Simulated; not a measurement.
# S4Tl6Sm2O12, PBE: a self-consistent calculation at fixed positions

Program: an electronic-structure code (development build), plane waves with its own PAW datasets. The cell is a slab in vacuum. It was generated, and needn't be a real material.

## Input

Lengths are in Å, energies in eV and positions fractional. Keys for the starting density, mixing and convergence are left out.

```yaml
crystal:
  lattice:
    - [5.76037, 0.0, 0.0]
    - [2.997945, 5.090526, 0.0]
    - [0.0, 0.0, 30.20628028]
  atoms:
    - { symbol: S, position: [0.337224, 0.326642, 0.28139844] }
    - { symbol: S, position: [0.331186, 0.327464, 0.52349586] }
    - { symbol: S, position: [0.672728, 0.663333, 0.42686655] }
    - { symbol: S, position: [0.669917, 0.655822, 0.67004823] }
    - { symbol: Tl, position: [0.339051, 0.324823, 0.38306843] }
    - { symbol: Tl, position: [0.330347, 0.331187, 0.62379214] }
    - { symbol: Tl, position: [0.669599, 0.654892, 0.32814867] }
    - { symbol: Tl, position: [0.674261, 0.673537, 0.56992066] }
    - { symbol: Sm, position: [0.001325, 0.997391, 0.35565493], spin: 5.0 }
    - { symbol: Sm, position: [0.007363, 0.000115, 0.59698474], spin: 5.0 }
    - { symbol: O, position: [0.194278, 0.195152, 0.30264622] }
    - { symbol: O, position: [0.197611, 0.201271, 0.54541131] }
    - { symbol: O, position: [0.608714, 0.194008, 0.30259984] }
    - { symbol: O, position: [0.612007, 0.189658, 0.5446365] }
    - { symbol: O, position: [0.194714, 0.608061, 0.30244472] }
    - { symbol: O, position: [0.200823, 0.601908, 0.54583989] }
    - { symbol: O, position: [0.392499, 0.802544, 0.40770252] }
    - { symbol: O, position: [0.394582, 0.796187, 0.64794327] }
    - { symbol: O, position: [0.801131, 0.801986, 0.40805914] }
    - { symbol: O, position: [0.815856, 0.786427, 0.64840384] }
    - { symbol: O, position: [0.803609, 0.385266, 0.40626404] }
    - { symbol: O, position: [0.809004, 0.378312, 0.64824472] }
    - { symbol: Tl, position: [0.003029, 0.995771, 0.47582528] }
    - { symbol: Tl, position: [0.016663, 0.991452, 0.71860157] }
kpoints:
  mp_grid: { grid: [4, 4, 1], shift: [0.5, 0.5, 0.0] }
magnetization:
  spin_polarized: true
scf:
  occupations: { method: fermi_dirac }
hamiltonian:
  pseudopotentials: { kind: paw }
  xc: pbe
efield:
  axis: 3
  dipole_correction: true
  amplitude: 0.072
basis:
  ecutwfc: 420
```

## Result

- Free energy: -95568.2355 eV per cell, -3982.0098 eV per atom (its zero depends on the PAW datasets)
- Energy extrapolated to zero smearing: -95567.9035 eV per cell
- Valence electrons: 206
- k-points at the start of the run: 8
- Spin: collinear

Electrons near each atom are the smooth valence density's integral over a sphere (radii in Å: S 1.32, Tl 1.40, Sm 1.40, O 0.95). The spheres may overlap, only waves up to 11 Å⁻¹ are summed, and the values aren't ionic charges. The spin moments are the program's own, from other spheres that don't overlap.

| Atom | Electrons | Spin moment, μB |
|---|---|---|
| S 1 | 8.19 | 0.00 |
| S 2 | 8.36 | 0.01 |
| S 3 | 8.54 | 0.01 |
| S 4 | 8.03 | 0.01 |
| Tl 5 | 11.23 | 0.04 |
| Tl 6 | 11.24 | 0.04 |
| Tl 7 | 11.22 | 0.03 |
| Tl 8 | 11.24 | 0.04 |
| Sm 9 | 13.79 | 5.65 |
| Sm 10 | 13.83 | 5.66 |
| O 11 | 5.87 | 0.00 |
| O 12 | 5.96 | 0.01 |
| O 13 | 5.92 | 0.00 |
| O 14 | 5.88 | 0.01 |
| O 15 | 5.82 | 0.00 |
| O 16 | 5.85 | 0.01 |
| O 17 | 5.92 | 0.00 |
| O 18 | 5.89 | 0.01 |
| O 19 | 5.96 | 0.01 |
| O 20 | 5.85 | 0.01 |
| O 21 | 5.86 | 0.01 |
| O 22 | 5.84 | 0.01 |
| Tl 23 | 11.16 | 0.02 |
| Tl 24 | 11.13 | 0.04 |

Long-wave Fourier components of the smooth valence density, as its integral over the cell times exp(-iG·r), in electrons:

| h k l | d, Å | Re | Im |
|---|---|---|---|
| 0 0 1 | 30.206 | -139 | -8.02 |
| 0 0 2 | 15.103 | 7.91 | 0.95 |
| 0 0 3 | 10.069 | 63.1 | 17.7 |
| 0 0 4 | 7.552 | -45.4 | -28.2 |
| 0 0 5 | 6.041 | 6.42 | 18.7 |
| 0 1 0 | 5.090 | 13.7 | -0.32 |
| 1 1 0 | 5.063 | 13.2 | -0.89 |
| 0 0 6 | 5.034 | 0.16 | -1.70 |
| 0 1 1 | 5.020 | -16.0 | 7.62 |
| 0 1 -1 | 5.020 | -0.96 | -9.21 |
| 1 1 1 | 4.993 | -0.32 | 9.45 |
| 1 1 -1 | 4.993 | -14.6 | -6.91 |
| 1 0 0 | 4.964 | 14.6 | -1.46 |
| 1 0 1 | 4.898 | -13.9 | 8.87 |

This state isn't known to be the ground state. An open f shell has many self-consistent states, and a run often ends in a higher one.
